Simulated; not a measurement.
# F4Cu4O4H4, r2SCAN +U: a self-consistent calculation at fixed positions

Program: an electronic-structure code (development build), plane waves with its own PAW datasets. The cell is strained, with displaced atoms. It was generated, and needn't be a real material.

## Input

Lengths are in Å, energies in eV and positions fractional. Keys for the starting density, mixing and convergence are left out.

```yaml
crystal:
  lattice:
    - [5.241626, -0.071571, -0.013034]
    - [-0.086086, 6.185723, 0.007422]
    - [-1.963788, 0.032098, 4.57156]
  atoms:
    - { symbol: F, position: [0.368453, 0.370513, 0.733475] }
    - { symbol: F, position: [0.117455, 0.892853, 0.280523] }
    - { symbol: F, position: [0.625585, 0.608749, 0.265013] }
    - { symbol: F, position: [0.867492, 0.123112, 0.745886] }
    - { symbol: Cu, position: [0.241987, 0.110632, 0.987642] }
    - { symbol: Cu, position: [0.240307, 0.624585, 0.016609] }
    - { symbol: Cu, position: [0.743118, 0.881528, 0.010987] }
    - { symbol: Cu, position: [0.757054, 0.374578, 0.99029] }
    - { symbol: O, position: [0.145898, 0.359084, 0.177349] }
    - { symbol: O, position: [0.335667, 0.846555, 0.830447] }
    - { symbol: O, position: [0.85853, 0.621933, 0.827066] }
    - { symbol: O, position: [0.661416, 0.146095, 0.18607] }
    - { symbol: H, position: [0.209748, 0.379022, 0.379441] }
    - { symbol: H, position: [0.294734, 0.848103, 0.62953] }
    - { symbol: H, position: [0.795406, 0.634769, 0.614597] }
    - { symbol: H, position: [0.700614, 0.122421, 0.371091] }
kpoints:
  mp_grid: { grid: [4, 3, 4], shift: [0.0, 0.0, 0.5] }
magnetization:
  spin_polarized: false
scf:
  occupations: { method: fermi_dirac, width: 0.1359 }
  lower_state_search: "off"
hamiltonian:
  pseudopotentials: { kind: paw }
  xc: r2scan
  hubbard:
    projectors: all-electron-ortho-atomic
    sites:
      - { species: Cu, l: d, u_eff: 6.37 }
      - { species: O, l: p, u_eff: 1.38 }
basis:
  ecutwfc: 500
```

## Result

- Free energy: -32090.4678 eV per cell, -2005.6542 eV per atom (its zero depends on the PAW datasets)
- Energy extrapolated to zero smearing: -32090.2460 eV per cell
- Valence electrons: 132
- k-points at the start of the run: 24
- Spin: not polarised

Electrons near each atom are the smooth valence density's integral over a sphere (radii in Å: F 0.96, Cu 1.40, O 0.95, H 0.66). The spheres may overlap, only waves up to 11 Å⁻¹ are summed, and the values aren't ionic charges.

| Atom | Electrons |
|---|---|
| F 1 | 6.73 |
| F 2 | 6.74 |
| F 3 | 6.73 |
| F 4 | 6.76 |
| Cu 5 | 19.06 |
| Cu 6 | 19.51 |
| Cu 7 | 18.98 |
| Cu 8 | 19.42 |
| O 9 | 5.94 |
| O 10 | 5.97 |
| O 11 | 5.92 |
| O 12 | 6.00 |
| H 13 | 1.15 |
| H 14 | 1.14 |
| H 15 | 1.03 |
| H 16 | 1.35 |

Eigenvalues of the Hubbard occupation matrices (for one spin):

- Cu 5 3d: 0.75 0.99 1.00 1.00 1.00
- Cu 6 3d: 0.70 0.99 0.99 1.00 1.00
- Cu 7 3d: 0.77 0.99 1.00 1.00 1.00
- Cu 8 3d: 0.70 0.99 0.99 1.00 1.00
- O 9 2p: 0.81 0.86 0.87
- O 10 2p: 0.80 0.86 0.90
- O 11 2p: 0.80 0.84 0.90
- O 12 2p: 0.81 0.86 0.90

Long-wave Fourier components of the smooth valence density, as its integral over the cell times exp(-iG·r), in electrons:

| h k l | d, Å | Re | Im |
|---|---|---|---|
| 0 1 0 | 6.184 | 0.80 | -0.76 |
| 1 0 0 | 4.810 | 3.11 | 0.14 |
| 0 0 1 | 4.567 | 71.1 | -0.81 |
| 1 0 -1 | 4.262 | 1.49 | 0.29 |
| 1 -1 0 | 3.842 | 1.38 | -0.04 |
| 1 1 0 | 3.752 | 6.09 | -1.44 |
| 0 1 1 | 3.678 | 5.22 | 0.43 |
| 0 1 -1 | 3.670 | -3.38 | 0.14 |
| 1 -1 -1 | 3.549 | -8.47 | 2.05 |
| 1 1 -1 | 3.471 | -4.42 | -0.93 |
| 0 2 0 | 3.092 | 2.31 | -0.07 |
| 1 0 1 | 2.803 | 2.49 | 0.54 |
| 1 -2 0 | 2.630 | 26.6 | 1.12 |
| 2 0 -1 | 2.594 | -20.9 | -1.10 |

This state isn't known to be the ground state.
